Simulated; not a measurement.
# H4Cl4O5RuMo2, a composed functional +U: a self-consistent calculation at fixed positions

Program: an electronic-structure code (development build), plane waves with its own PAW datasets. The cell is a crystal's, with a point defect. It was generated, and needn't be a real material.

## Input

Lengths are in Å, energies in eV and positions fractional. Keys for the starting density, mixing and convergence are left out.

```yaml
crystal:
  lattice:
    - [8.889926, 0.260024, 0.066088]
    - [0.109588, 3.87877, 0.00335]
    - [0.049498, 0.005954, 6.609555]
  atoms:
    - { symbol: H, position: [0.120675, 0.198608, 0.039554] }
    - { symbol: H, position: [0.384076, 0.779829, 0.540778] }
    - { symbol: H, position: [0.881641, 0.211947, 0.049835] }
    - { symbol: H, position: [0.613132, 0.798433, 0.551946] }
    - { symbol: Cl, position: [0.251689, 0.233288, 0.191427] }
    - { symbol: Cl, position: [0.252574, 0.767126, 0.700808] }
    - { symbol: Cl, position: [0.749246, 0.227308, 0.19788] }
    - { symbol: Cl, position: [0.742951, 0.773382, 0.698439] }
    - { symbol: O, position: [0.000892, 0.745249, 0.205935] }
    - { symbol: O, position: [0.500836, 0.256348, 0.706911] }
    - { symbol: O, position: [0.999984, 0.270253, 0.488726] }
    - { symbol: O, position: [0.495185, 0.734529, 0.984312] }
    - { symbol: Ru, position: [0.000387, 0.249514, 0.922701] }
    - { symbol: O, position: [0.500074, 0.752633, 0.420258] }
    - { symbol: Mo, position: [0.00397, 0.325051, 0.255109] }
    - { symbol: Mo, position: [0.506368, 0.673941, 0.752448] }
kpoints:
  mp_grid: { grid: [2, 5, 3], shift: [0.0, 0.0, 0.0] }
magnetization:
  spin_polarized: false
scf:
  occupations: { method: fermi_dirac }
  lower_state_search: "off"
hamiltonian:
  pseudopotentials: { kind: paw }
  xc: { exchange: b88, correlation: lda }
  hubbard:
    projectors: all-electron-ortho-atomic
    sites:
      - { species: Mo, l: d, u_eff: 0.6 }
      - { species: Ru, l: d, u_eff: 2.33 }
basis:
  ecutwfc: 420
```

## Result

- Free energy: -23318.9322 eV per cell, -1457.4333 eV per atom (its zero depends on the PAW datasets)
- Energy extrapolated to zero smearing: -23318.9191 eV per cell
- Valence electrons: 106
- k-points at the start of the run: 16
- Spin: not polarised

Electrons near each atom are the smooth valence density's integral over a sphere (radii in Å: H 0.66, Cl 1.28, O 0.95, Ru 1.40, Mo 1.40). The spheres may overlap, only waves up to 11 Å⁻¹ are summed, and the values aren't ionic charges.

| Atom | Electrons |
|---|---|
| H 1 | 1.11 |
| H 2 | 0.75 |
| H 3 | 1.09 |
| H 4 | 0.77 |
| Cl 5 | 6.42 |
| Cl 6 | 6.39 |
| Cl 7 | 6.39 |
| Cl 8 | 6.47 |
| O 9 | 5.90 |
| O 10 | 5.90 |
| O 11 | 6.01 |
| O 12 | 5.97 |
| Ru 13 | 16.09 |
| O 14 | 5.60 |
| Mo 15 | 15.31 |
| Mo 16 | 15.18 |

Eigenvalues of the Hubbard occupation matrices (for one spin):

- Ru 13 4d: 0.56 0.67 0.86 0.91 0.94
- Mo 15 4d: 0.36 0.42 0.43 0.45 0.51
- Mo 16 4d: 0.40 0.42 0.43 0.44 0.47

Long-wave Fourier components of the smooth valence density, as its integral over the cell times exp(-iG·r), in electrons:

| h k l | d, Å | Re | Im |
|---|---|---|---|
| 1 0 0 | 8.878 | 8.62 | -0.08 |
| 0 0 1 | 6.609 | 7.89 | 3.87 |
| 1 0 1 | 5.340 | 10.3 | -26.1 |
| 1 0 -1 | 5.264 | 11.3 | 25.0 |
| 2 0 0 | 4.439 | 39.2 | -1.43 |
| 0 1 0 | 3.874 | -6.88 | -7.14 |
| 2 0 1 | 3.711 | 5.85 | 3.22 |
| 2 0 -1 | 3.660 | 4.51 | -2.54 |
| 1 1 0 | 3.628 | -0.39 | -34.1 |
| 1 -1 0 | 3.478 | 0.23 | 33.7 |
| 0 1 1 | 3.344 | -14.7 | -9.27 |
| 0 1 -1 | 3.341 | 15.4 | -8.99 |
| 0 0 2 | 3.304 | -16.8 | -1.14 |
| 1 1 1 | 3.190 | 4.82 | 2.29 |

This state isn't known to be the ground state.
